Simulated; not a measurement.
# ReRh2Si3, r2SCAN: a self-consistent calculation at fixed positions

Program: an electronic-structure code (development build), plane waves with its own PAW datasets. The cell is a crystal's, with a point defect. It was generated, and needn't be a real material.

## Input

Lengths are in Å, energies in eV and positions fractional. Keys for the starting density, mixing and convergence are left out.

```yaml
crystal:
  lattice:
    - [-0.081713, 4.052624, 0.054358]
    - [4.171236, -0.081713, -0.130799]
    - [2.193576, 1.92361, -4.859381]
  atoms:
    - { symbol: Re, position: [0.019859, 0.994733, 0.980243] }
    - { symbol: Rh, position: [0.736732, 0.256836, 0.548324] }
    - { symbol: Rh, position: [0.262581, 0.733059, 0.529372] }
    - { symbol: Si, position: [0.384922, 0.385876, 0.267572] }
    - { symbol: Si, position: [0.634774, 0.659634, 0.673495] }
    - { symbol: Si, position: [0.915784, 0.47687, 0.026551] }
kpoints:
  mp_grid: { grid: [5, 5, 4], shift: [0.5, 0.5, 0.0] }
magnetization:
  spin_polarized: false
scf:
  occupations: { method: fermi_dirac }
  lower_state_search: "off"
hamiltonian:
  pseudopotentials: { kind: paw }
  xc: r2scan
basis:
  ecutwfc: 500
```

## Result

- Free energy: -25623.4246 eV per cell, -4270.5708 eV per atom (its zero depends on the PAW datasets)
- Energy extrapolated to zero smearing: -25623.3605 eV per cell
- Valence electrons: 61
- k-points at the start of the run: 51
- Spin: not polarised

Electrons near each atom are the smooth valence density's integral over a sphere (radii in Å: Re 1.40, Rh 1.40, Si 1.40). The spheres may overlap, only waves up to 11 Å⁻¹ are summed, and the values aren't ionic charges.

| Atom | Electrons |
|---|---|
| Re 1 | 13.98 |
| Rh 2 | 16.94 |
| Rh 3 | 17.07 |
| Si 4 | 3.97 |
| Si 5 | 5.33 |
| Si 6 | 5.09 |

Long-wave Fourier components of the smooth valence density, as its integral over the cell times exp(-iG·r), in electrons:

| h k l | d, Å | Re | Im |
|---|---|---|---|
| 0 0 1 | 4.813 | -14.5 | 7.60 |
| 0 1 1 | 3.909 | 9.73 | 0.87 |
| 1 0 0 | 3.765 | 7.03 | -0.13 |
| 0 1 0 | 3.738 | 4.16 | 0.32 |
| 1 0 1 | 3.700 | 10.7 | 0.34 |
| 1 -1 0 | 2.960 | -12.0 | -0.94 |
| 1 1 1 | 2.848 | -11.4 | 4.09 |
| 0 1 2 | 2.620 | 4.06 | 4.11 |
| 1 -1 -1 | 2.594 | 23.8 | 1.58 |
| 1 0 -1 | 2.545 | 10.6 | -0.81 |
| 1 0 2 | 2.486 | 8.65 | 1.04 |
| 1 1 2 | 2.478 | 21.3 | -7.16 |
| 0 1 -1 | 2.469 | 7.22 | -1.02 |
| 1 -1 1 | 2.455 | 22.4 | -5.27 |

This state isn't known to be the ground state.
